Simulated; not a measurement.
# Zn15O16, PBE: a self-consistent calculation at fixed positions

Program: an electronic-structure code (development build), plane waves with its own PAW datasets. The cell is a crystal's, with a point defect. It was generated, and needn't be a real material.

## Input

Lengths are in Å, energies in eV and positions fractional. Keys for the starting density, mixing and convergence are left out.

```yaml
crystal:
  lattice:
    - [6.51438586, 0.0, 0.0]
    - [-3.25719293, 5.64162365, 0.0]
    - [0.0, 0.0, 10.52073317]
  atoms:
    - { symbol: Zn, position: [0.166666667, 0.833333333, 0.5] }
    - { symbol: Zn, position: [0.166666667, 0.333333333, 0.0] }
    - { symbol: Zn, position: [0.166666667, 0.333333333, 0.5] }
    - { symbol: Zn, position: [0.666666667, 0.833333333, 0.0] }
    - { symbol: Zn, position: [0.666666667, 0.833333333, 0.5] }
    - { symbol: Zn, position: [0.666666667, 0.333333333, 0.0] }
    - { symbol: Zn, position: [0.666666667, 0.333333333, 0.5] }
    - { symbol: Zn, position: [0.333333333, 0.666666667, 0.25] }
    - { symbol: Zn, position: [0.333333333, 0.666666667, 0.75] }
    - { symbol: Zn, position: [0.333333333, 0.166666667, 0.25] }
    - { symbol: Zn, position: [0.333333333, 0.166666667, 0.75] }
    - { symbol: Zn, position: [0.833333333, 0.666666667, 0.25] }
    - { symbol: Zn, position: [0.833333333, 0.666666667, 0.75] }
    - { symbol: Zn, position: [0.833333333, 0.166666667, 0.25] }
    - { symbol: Zn, position: [0.833333333, 0.166666667, 0.75] }
    - { symbol: O, position: [0.166666667, 0.833333333, 0.1895], spin: 0.5 }
    - { symbol: O, position: [0.166666667, 0.833333333, 0.6895] }
    - { symbol: O, position: [0.166666667, 0.333333333, 0.1895] }
    - { symbol: O, position: [0.166666667, 0.333333333, 0.6895] }
    - { symbol: O, position: [0.666666667, 0.833333333, 0.1895] }
    - { symbol: O, position: [0.666666667, 0.833333333, 0.6895] }
    - { symbol: O, position: [0.666666667, 0.333333333, 0.1895] }
    - { symbol: O, position: [0.666666667, 0.333333333, 0.6895] }
    - { symbol: O, position: [0.333333333, 0.666666667, 0.4395] }
    - { symbol: O, position: [0.333333333, 0.666666667, 0.9395], spin: 0.5 }
    - { symbol: O, position: [0.333333333, 0.166666667, 0.4395] }
    - { symbol: O, position: [0.333333333, 0.166666667, 0.9395], spin: 0.5 }
    - { symbol: O, position: [0.833333333, 0.666666667, 0.4395] }
    - { symbol: O, position: [0.833333333, 0.666666667, 0.9395], spin: 0.5 }
    - { symbol: O, position: [0.833333333, 0.166666667, 0.4395] }
    - { symbol: O, position: [0.833333333, 0.166666667, 0.9395] }
kpoints:
  mp_grid: { grid: [3, 3, 2], shift: [0.0, 0.0, 0.0] }
magnetization:
  spin_polarized: true
scf:
  occupations: { method: fermi_dirac, width: 0.0108 }
hamiltonian:
  pseudopotentials: { kind: paw }
  xc: pbe
basis:
  ecutwfc: 420
```

## Result

- Free energy: -58864.8699 eV per cell, -1898.8668 eV per atom (its zero depends on the PAW datasets)
- Energy extrapolated to zero smearing: -58864.8677 eV per cell
- Valence electrons: 276
- k-points at the start of the run: 6
- Spin: collinear

Electrons near each atom are the smooth valence density's integral over a sphere (radii in Å: Zn 1.40, O 0.95). The spheres may overlap, only waves up to 11 Å⁻¹ are summed, and the values aren't ionic charges. The spin moments are the program's own, from other spheres that don't overlap.

| Atom | Electrons | Spin moment, μB |
|---|---|---|
| Zn 1 | 11.77 | 0.00 |
| Zn 2 | 11.74 | 0.04 |
| Zn 3 | 11.77 | 0.00 |
| Zn 4 | 11.74 | 0.04 |
| Zn 5 | 11.77 | 0.00 |
| Zn 6 | 11.74 | 0.04 |
| Zn 7 | 11.77 | 0.00 |
| Zn 8 | 11.76 | 0.01 |
| Zn 9 | 11.76 | 0.02 |
| Zn 10 | 11.76 | 0.01 |
| Zn 11 | 11.76 | 0.02 |
| Zn 12 | 11.76 | 0.01 |
| Zn 13 | 11.76 | 0.02 |
| Zn 14 | 11.79 | 0.00 |
| Zn 15 | 11.79 | 0.00 |
| O 16 | 5.57 | 0.24 |
| O 17 | 5.70 | 0.03 |
| O 18 | 5.70 | 0.01 |
| O 19 | 5.70 | 0.02 |
| O 20 | 5.70 | 0.01 |
| O 21 | 5.70 | 0.02 |
| O 22 | 5.70 | 0.01 |
| O 23 | 5.70 | 0.02 |
| O 24 | 5.70 | 0.03 |
| O 25 | 5.56 | 0.33 |
| O 26 | 5.70 | 0.03 |
| O 27 | 5.56 | 0.33 |
| O 28 | 5.70 | 0.03 |
| O 29 | 5.56 | 0.33 |
| O 30 | 5.70 | 0.00 |
| O 31 | 5.69 | 0.03 |

Long-wave Fourier components of the smooth valence density, as its integral over the cell times exp(-iG·r), in electrons:

| h k l | d, Å | Re | Im |
|---|---|---|---|
| 0 0 1 | 10.521 | -11.4 | -0.02 |
| 1 0 0 | 5.642 | -5.22 | 9.05 |
| 1 -1 0 | 5.642 | 5.22 | 9.05 |
| 0 1 0 | 5.642 | -5.22 | -9.05 |
| 0 0 2 | 5.260 | -10.3 | -0.03 |
| 1 0 1 | 4.972 | -5.07 | 8.75 |
| 1 0 -1 | 4.972 | -5.05 | 8.78 |
| 1 -1 1 | 4.972 | 5.05 | 8.78 |
| 1 -1 -1 | 4.972 | 5.07 | 8.75 |
| 0 1 1 | 4.972 | -5.05 | -8.78 |
| 0 1 -1 | 4.972 | -5.07 | -8.75 |
| 1 0 2 | 3.847 | -4.66 | 8.06 |
| 1 0 -2 | 3.847 | -4.63 | 8.07 |
| 1 -1 2 | 3.847 | 4.63 | 8.07 |

This state isn't known to be the ground state.
